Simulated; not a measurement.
# Rb4Sn2Pt4, r2SCAN: a self-consistent calculation at fixed positions

Program: an electronic-structure code (development build), plane waves with its own PAW datasets. The cell is disordered. It was generated, and needn't be a real material.

## Input

Lengths are in Å, energies in eV and positions fractional. Keys for the starting density, mixing and convergence are left out.

```yaml
crystal:
  lattice:
    - [8.054516, 0.02587, 1.39973]
    - [0.54183, 6.938084, 1.200196]
    - [0.811434, -1.101345, 6.540803]
  atoms:
    - { symbol: Rb, position: [0.780764, 0.441872, 0.187443] }
    - { symbol: Rb, position: [0.745756, 0.168271, 0.707516] }
    - { symbol: Rb, position: [0.962764, 0.642629, 0.613464] }
    - { symbol: Rb, position: [0.438512, 0.78344, 0.014918] }
    - { symbol: Sn, position: [0.66405, 0.898102, 0.344195] }
    - { symbol: Sn, position: [0.29011, 0.162529, 0.724746] }
    - { symbol: Pt, position: [0.429666, 0.519442, 0.602364] }
    - { symbol: Pt, position: [0.201983, 0.417214, 0.081727] }
    - { symbol: Pt, position: [0.441905, 0.201072, 0.243202] }
    - { symbol: Pt, position: [0.008273, 0.823465, 0.062721] }
kpoints:
  mp_grid: { grid: [3, 3, 3], shift: [0.5, 0.5, 0.0] }
magnetization:
  spin_polarized: false
scf:
  occupations: { method: fermi_dirac }
  lower_state_search: "off"
hamiltonian:
  pseudopotentials: { kind: paw }
  xc: r2scan
basis:
  ecutwfc: 500
```

## Result

- Free energy: -75332.9319 eV per cell, -7533.2932 eV per atom (its zero depends on the PAW datasets)
- Energy extrapolated to zero smearing: -75332.8214 eV per cell
- Valence electrons: 136
- k-points at the start of the run: 14
- Spin: not polarised

Electrons near each atom are the smooth valence density's integral over a sphere (radii in Å: Rb 1.40, Sn 1.40, Pt 1.40). The spheres may overlap, only waves up to 11 Å⁻¹ are summed, and the values aren't ionic charges.

| Atom | Electrons |
|---|---|
| Rb 1 | 7.50 |
| Rb 2 | 7.47 |
| Rb 3 | 7.46 |
| Rb 4 | 7.49 |
| Sn 5 | 12.12 |
| Sn 6 | 12.01 |
| Pt 7 | 16.73 |
| Pt 8 | 16.73 |
| Pt 9 | 16.75 |
| Pt 10 | 16.74 |

Long-wave Fourier components of the smooth valence density, as its integral over the cell times exp(-iG·r), in electrons:

| h k l | d, Å | Re | Im |
|---|---|---|---|
| 1 0 0 | 7.786 | -17.2 | -17.3 |
| 0 1 0 | 7.020 | -8.22 | -6.19 |
| 0 0 1 | 6.401 | 10.7 | -14.6 |
| 1 0 1 | 5.833 | 31.2 | -12.1 |
| 1 1 0 | 5.520 | -17.6 | 36.5 |
| 1 -1 0 | 4.953 | 16.2 | -5.93 |
| 0 1 -1 | 4.773 | 0.81 | 9.99 |
| 0 1 1 | 4.688 | 3.75 | -0.99 |
| 1 1 1 | 4.636 | 9.92 | 22.2 |
| 1 0 -1 | 4.368 | 12.8 | -16.7 |
| 1 -1 1 | 4.350 | -8.85 | 0.66 |
| 2 0 0 | 3.893 | 5.96 | 14.2 |
| 2 0 1 | 3.853 | -12.2 | -15.5 |
| 1 1 -1 | 3.836 | -15.3 | -13.6 |

This state isn't known to be the ground state.
